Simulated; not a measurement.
# Fe2O2Cl2Tm4N4, a composed functional: a self-consistent calculation at fixed positions

Program: an electronic-structure code (development build), plane waves with its own PAW datasets. The cell is a stack of two films. It was generated, and needn't be a real material.

## Input

Lengths are in Å, energies in eV and positions fractional. Keys for the starting density, mixing and convergence are left out.

```yaml
crystal:
  lattice:
    - [3.49306, 0.052533, 0.029867]
    - [0.049227, 3.290516, 0.104031]
    - [0.148347, 0.551422, 18.125486]
  atoms:
    - { symbol: Fe, position: [0.471031, 0.409662, 0.124478] }
    - { symbol: Fe, position: [0.019156, 0.897545, 0.036416] }
    - { symbol: O, position: [0.538454, 0.957093, 0.054221] }
    - { symbol: O, position: [0.040655, 0.46752, 0.118144] }
    - { symbol: Cl, position: [0.47474, 0.93543, 0.219632] }
    - { symbol: Cl, position: [0.010435, 0.437111, 0.404124] }
    - { symbol: Tm, position: [0.238363, 0.919072, 0.513274] }
    - { symbol: Tm, position: [0.64145, 0.382776, 0.652764] }
    - { symbol: Tm, position: [0.157363, 0.908924, 0.785778] }
    - { symbol: Tm, position: [0.693141, 0.421909, 0.905223] }
    - { symbol: "N", position: [0.729469, 0.361706, 0.516187] }
    - { symbol: "N", position: [0.178159, 0.846127, 0.657492] }
    - { symbol: "N", position: [0.656439, 0.386068, 0.774677] }
    - { symbol: "N", position: [0.180686, 0.872957, 0.916686] }
kpoints:
  mp_grid: { grid: [5, 6, 1], shift: [0.0, 0.5, 0.0] }
magnetization:
  spin_polarized: false
scf:
  occupations: { method: fermi_dirac, width: 0.0691 }
  lower_state_search: "off"
hamiltonian:
  pseudopotentials: { kind: paw }
  xc:
    exchange: { pbe: { weight: 1.0, kappa: 0.923, mu: 0.2179 } }
    correlation: pbesol
basis:
  ecutwfc: 420
```

## Result

- Free energy: -65525.4269 eV per cell, -4680.3876 eV per atom (its zero depends on the PAW datasets)
- Energy extrapolated to zero smearing: -65525.0609 eV per cell
- Valence electrons: 170
- k-points at the start of the run: 15
- Spin: not polarised

Electrons near each atom are the smooth valence density's integral over a sphere (radii in Å: Fe 1.40, O 0.95, Cl 1.28, Tm 1.40, N 1.02). The spheres may overlap, only waves up to 11 Å⁻¹ are summed, and the values aren't ionic charges.

| Atom | Electrons |
|---|---|
| Fe 1 | 17.38 |
| Fe 2 | 16.66 |
| O 3 | 5.79 |
| O 4 | 5.94 |
| Cl 5 | 6.19 |
| Cl 6 | 6.18 |
| Tm 7 | 21.04 |
| Tm 8 | 21.17 |
| Tm 9 | 21.16 |
| Tm 10 | 21.10 |
| N 11 | 4.72 |
| N 12 | 4.80 |
| N 13 | 4.88 |
| N 14 | 4.80 |

Long-wave Fourier components of the smooth valence density, as its integral over the cell times exp(-iG·r), in electrons:

| h k l | d, Å | Re | Im |
|---|---|---|---|
| 0 0 1 | 18.097 | 17.9 | 35.9 |
| 0 0 2 | 9.049 | 18.1 | -21.9 |
| 0 0 3 | 6.032 | -20.3 | -12.3 |
| 0 0 4 | 4.524 | -5.64 | -3.01 |
| 0 0 5 | 3.619 | -24.4 | -4.98 |
| 1 0 0 | 3.492 | -5.14 | -6.72 |
| 1 0 1 | 3.438 | -5.58 | 15.2 |
| 1 0 -1 | 3.419 | 7.40 | 9.31 |
| 0 1 0 | 3.285 | 0.51 | -0.31 |
| 1 0 2 | 3.274 | 5.77 | 15.1 |
| 0 1 1 | 3.268 | -6.21 | 2.91 |
| 1 0 -2 | 3.241 | 11.1 | -19.6 |
| 0 1 -1 | 3.197 | -7.05 | -0.17 |
| 0 1 2 | 3.151 | 1.79 | 10.1 |

This state isn't known to be the ground state.
